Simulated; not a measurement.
# Ag4O4Ni2, PBE +U: a self-consistent calculation at fixed positions

Program: an electronic-structure code (development build), plane waves with its own PAW datasets. The cell matches entry 1528977 of the Crystallography Open Database, at 1.033 times its volume per atom.

## Input

Lengths are in Å, energies in eV and positions fractional. Keys for the starting density, mixing and convergence are left out.

```yaml
crystal:
  lattice:
    - [0.0, 1.70138023, 16.23751951]
    - [2.94687402, 0.0, 0.0]
    - [0.0, -1.70138023, 8.11875976]
  atoms:
    - { symbol: Ag, position: [0.2137, 0.0, 0.2137] }
    - { symbol: Ag, position: [0.7137, 0.5, 0.2137] }
    - { symbol: Ag, position: [0.2863, 0.5, 0.7863] }
    - { symbol: Ag, position: [0.7863, 0.0, 0.7863] }
    - { symbol: O, position: [0.3762, 0.0, 0.3762] }
    - { symbol: O, position: [0.8762, 0.5, 0.3762] }
    - { symbol: O, position: [0.1238, 0.5, 0.6238] }
    - { symbol: O, position: [0.6238, 0.0, 0.6238] }
    - { symbol: Ni, position: [0.0, 0.0, 0.0], spin: 2.0 }
    - { symbol: Ni, position: [0.5, 0.5, 0.0], spin: -2.0 }
kpoints:
  mp_grid: { grid: [4, 6, 7], shift: [0.0, 0.5, 0.0] }
magnetization:
  spin_polarized: true
scf:
  occupations: { method: gaussian, width: 0.0206 }
hamiltonian:
  pseudopotentials: { kind: paw }
  xc: pbe
  hubbard:
    projectors: atomic
    sites: [{ species: Ni, l: d, u: 3.14, j: 0.57 }]
basis:
  ecutwfc: 420
```

## Result

- Free energy: -44303.5229 eV per cell, -4430.3523 eV per atom (its zero depends on the PAW datasets)
- Energy extrapolated to zero smearing: -44303.5224 eV per cell
- Valence electrons: 136
- k-points at the start of the run: 45
- Spin: collinear
- Total spin moment of the cell: about 0.0 μB

Electrons near each atom are the smooth valence density's integral over a sphere (radii in Å: Ag 1.40, O 0.95, Ni 1.38). The spheres may overlap, only waves up to 11 Å⁻¹ are summed, and the values aren't ionic charges. The spin moments are the program's own, from other spheres that don't overlap.

| Atom | Electrons | Spin moment, μB |
|---|---|---|
| Ag 1 | 17.99 | -0.01 |
| Ag 2 | 17.99 | 0.01 |
| Ag 3 | 17.99 | 0.01 |
| Ag 4 | 17.99 | -0.01 |
| O 5 | 5.58 | 0.03 |
| O 6 | 5.58 | -0.03 |
| O 7 | 5.58 | -0.03 |
| O 8 | 5.58 | 0.03 |
| Ni 9 | 18.12 | 1.08 |
| Ni 10 | 18.12 | -1.08 |

Long-wave Fourier components of the smooth valence density, as its integral over the cell times exp(-iG·r), in electrons:

| h k l | d, Å | Re | Im |
|---|---|---|---|
| 2 0 1 | 8.119 | 5.16 | 0.00 |
| 4 0 2 | 4.059 | 17.5 | 0.00 |
| 6 0 3 | 2.706 | 54.2 | 0.00 |
| 0 0 1 | 2.538 | 23.6 | 0.00 |
| 1 1 0 | 2.538 | 23.5 | 0.00 |
| 1 -1 0 | 2.538 | 23.5 | 0.00 |
| 2 0 0 | 2.498 | -14.2 | 0.00 |
| 1 1 1 | 2.498 | -14.2 | 0.00 |
| 1 -1 1 | 2.498 | -14.2 | 0.00 |
| 2 0 2 | 2.354 | 34.0 | 0.00 |
| 3 1 1 | 2.354 | 34.0 | 0.00 |
| 3 -1 1 | 2.354 | 34.0 | 0.00 |
| 4 0 1 | 2.261 | 68.7 | 0.00 |
| 3 1 2 | 2.261 | 68.7 | 0.00 |

This state isn't known to be the ground state.
